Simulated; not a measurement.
# O6EuTa2, PBE: a self-consistent calculation at fixed positions

Program: an electronic-structure code (development build), plane waves with its own PAW datasets. The cell matches entry 4031495 of the Crystallography Open Database, at 1.033 times its volume per atom.

## Input

Lengths are in Å, energies in eV and positions fractional. Keys for the starting density, mixing and convergence are left out.

```yaml
crystal:
  lattice:
    - [3.919316, 0.0, 0.0]
    - [0.0, 3.919316, 0.0]
    - [0.0, 0.0, 7.880887]
  atoms:
    - { symbol: O, position: [0.0, 0.5, 0.221] }
    - { symbol: O, position: [0.0, 0.5, 0.779] }
    - { symbol: O, position: [0.5, 0.5, 0.5] }
    - { symbol: O, position: [0.5, 0.5, 0.0] }
    - { symbol: Eu, position: [0.0, 0.0, 0.0] }
    - { symbol: O, position: [0.5, 0.0, 0.224] }
    - { symbol: O, position: [0.5, 0.0, 0.776] }
    - { symbol: Ta, position: [0.5, 0.5, 0.2595] }
    - { symbol: Ta, position: [0.5, 0.5, 0.7405] }
kpoints:
  mp_grid: { grid: [5, 5, 3], shift: [0.5, 0.5, 0.0] }
magnetization:
  spin_polarized: false
scf:
  occupations: { method: gaussian, width: 0.2477 }
  lower_state_search: "off"
hamiltonian:
  pseudopotentials: { kind: paw }
  xc: pbe
basis:
  ecutwfc: 420
```

## Result

- Free energy: -32041.0183 eV per cell, -3560.1131 eV per atom (its zero depends on the PAW datasets)
- Energy extrapolated to zero smearing: -32040.6576 eV per cell
- Valence electrons: 79
- k-points at the start of the run: 18
- Spin: not polarised

Electrons near each atom are the smooth valence density's integral over a sphere (radii in Å: O 0.95, Eu 1.40, Ta 1.40). The spheres may overlap, only waves up to 11 Å⁻¹ are summed, and the values aren't ionic charges.

| Atom | Electrons |
|---|---|
| O 1 | 5.81 |
| O 2 | 5.81 |
| O 3 | 5.84 |
| O 4 | 5.79 |
| Eu 5 | 14.72 |
| O 6 | 5.81 |
| O 7 | 5.81 |
| Ta 8 | 12.01 |
| Ta 9 | 12.01 |

Long-wave Fourier components of the smooth valence density, as its integral over the cell times exp(-iG·r), in electrons:

| h k l | d, Å | Re | Im |
|---|---|---|---|
| 0 0 1 | 7.881 | 17.9 | 0.00 |
| 0 0 2 | 3.940 | -13.6 | 0.00 |
| 0 1 0 | 3.919 | -15.0 | 0.00 |
| 1 0 0 | 3.919 | -15.0 | 0.00 |
| 0 1 1 | 3.509 | 11.6 | 0.00 |
| 0 1 -1 | 3.509 | 11.6 | 0.00 |
| 1 0 1 | 3.509 | 12.0 | 0.00 |
| 1 0 -1 | 3.509 | 12.0 | 0.00 |
| 0 1 2 | 2.779 | 12.0 | 0.00 |
| 0 1 -2 | 2.779 | 12.0 | 0.00 |
| 1 0 2 | 2.779 | 12.2 | 0.00 |
| 1 0 -2 | 2.779 | 12.2 | 0.00 |
| 1 1 0 | 2.771 | 12.1 | 0.00 |
| 1 -1 0 | 2.771 | 12.1 | 0.00 |

This state isn't known to be the ground state.
